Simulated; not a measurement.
# Mg2Pr4Si4, PBE: a self-consistent calculation at fixed positions

Program: an electronic-structure code (development build), plane waves with its own PAW datasets. The cell is a known structure type with other elements put in, then strained and with its atoms displaced. It was generated, and needn't be a real material.

## Input

Lengths are in Å, energies in eV and positions fractional. Keys for the starting density, mixing and convergence are left out.

```yaml
crystal:
  lattice:
    - [7.292985, 0.13637, -0.089798]
    - [0.13637, 7.552233, 0.166599]
    - [-0.052716, 0.097803, 4.373845]
  atoms:
    - { symbol: Mg, position: [0.006784, 0.004422, 0.02342] }
    - { symbol: Mg, position: [0.506899, 0.488273, 0.997297] }
    - { symbol: Pr, position: [0.183954, 0.648813, 0.544351] }
    - { symbol: Pr, position: [0.313637, 0.162653, 0.506745] }
    - { symbol: Pr, position: [0.826871, 0.338747, 0.516168] }
    - { symbol: Pr, position: [0.678569, 0.821837, 0.508049] }
    - { symbol: Si, position: [0.365651, 0.87831, 0.996717] }
    - { symbol: Si, position: [0.103252, 0.379522, 0.002583] }
    - { symbol: Si, position: [0.616215, 0.124233, 0.005357] }
    - { symbol: Si, position: [0.871951, 0.605618, 0.995741] }
kpoints:
  mp_grid: { grid: [3, 3, 4], shift: [0.5, 0.5, 0.0] }
magnetization:
  spin_polarized: false
scf:
  occupations: { method: fermi_dirac }
  lower_state_search: "off"
hamiltonian:
  pseudopotentials: { kind: paw }
  xc: pbe
basis:
  ecutwfc: 420
```

## Result

- Free energy: -34132.6230 eV per cell, -3413.2623 eV per atom (its zero depends on the PAW datasets)
- Energy extrapolated to zero smearing: -34131.7251 eV per cell
- Valence electrons: 88
- k-points at the start of the run: 19
- Spin: not polarised

Electrons near each atom are the smooth valence density's integral over a sphere (radii in Å: Mg 1.40, Pr 1.40, Si 1.40). The spheres may overlap, only waves up to 11 Å⁻¹ are summed, and the values aren't ionic charges.

| Atom | Electrons |
|---|---|
| Mg 1 | 8.89 |
| Mg 2 | 8.92 |
| Pr 3 | 10.43 |
| Pr 4 | 10.43 |
| Pr 5 | 10.45 |
| Pr 6 | 10.40 |
| Si 7 | 3.25 |
| Si 8 | 3.43 |
| Si 9 | 3.22 |
| Si 10 | 3.41 |

Long-wave Fourier components of the smooth valence density, as its integral over the cell times exp(-iG·r), in electrons:

| h k l | d, Å | Re | Im |
|---|---|---|---|
| 0 1 0 | 7.543 | -2.11 | -1.20 |
| 1 0 0 | 7.288 | 0.77 | -0.42 |
| 1 1 0 | 5.342 | 2.29 | -2.43 |
| 1 -1 0 | 5.145 | 3.82 | -0.44 |
| 0 0 1 | 4.370 | -7.94 | 2.95 |
| 0 1 1 | 3.857 | -0.44 | -3.42 |
| 1 0 -1 | 3.791 | -1.24 | 0.57 |
| 0 2 0 | 3.771 | 2.93 | -0.42 |
| 0 1 -1 | 3.709 | 2.00 | 1.83 |
| 1 0 1 | 3.706 | 0.97 | -0.16 |
| 2 0 0 | 3.644 | -2.44 | -1.11 |
| 1 -1 -1 | 3.414 | 16.5 | 1.13 |
| 1 1 1 | 3.404 | 17.5 | 0.10 |
| 1 2 0 | 3.402 | -15.6 | -2.45 |

This state isn't known to be the ground state.
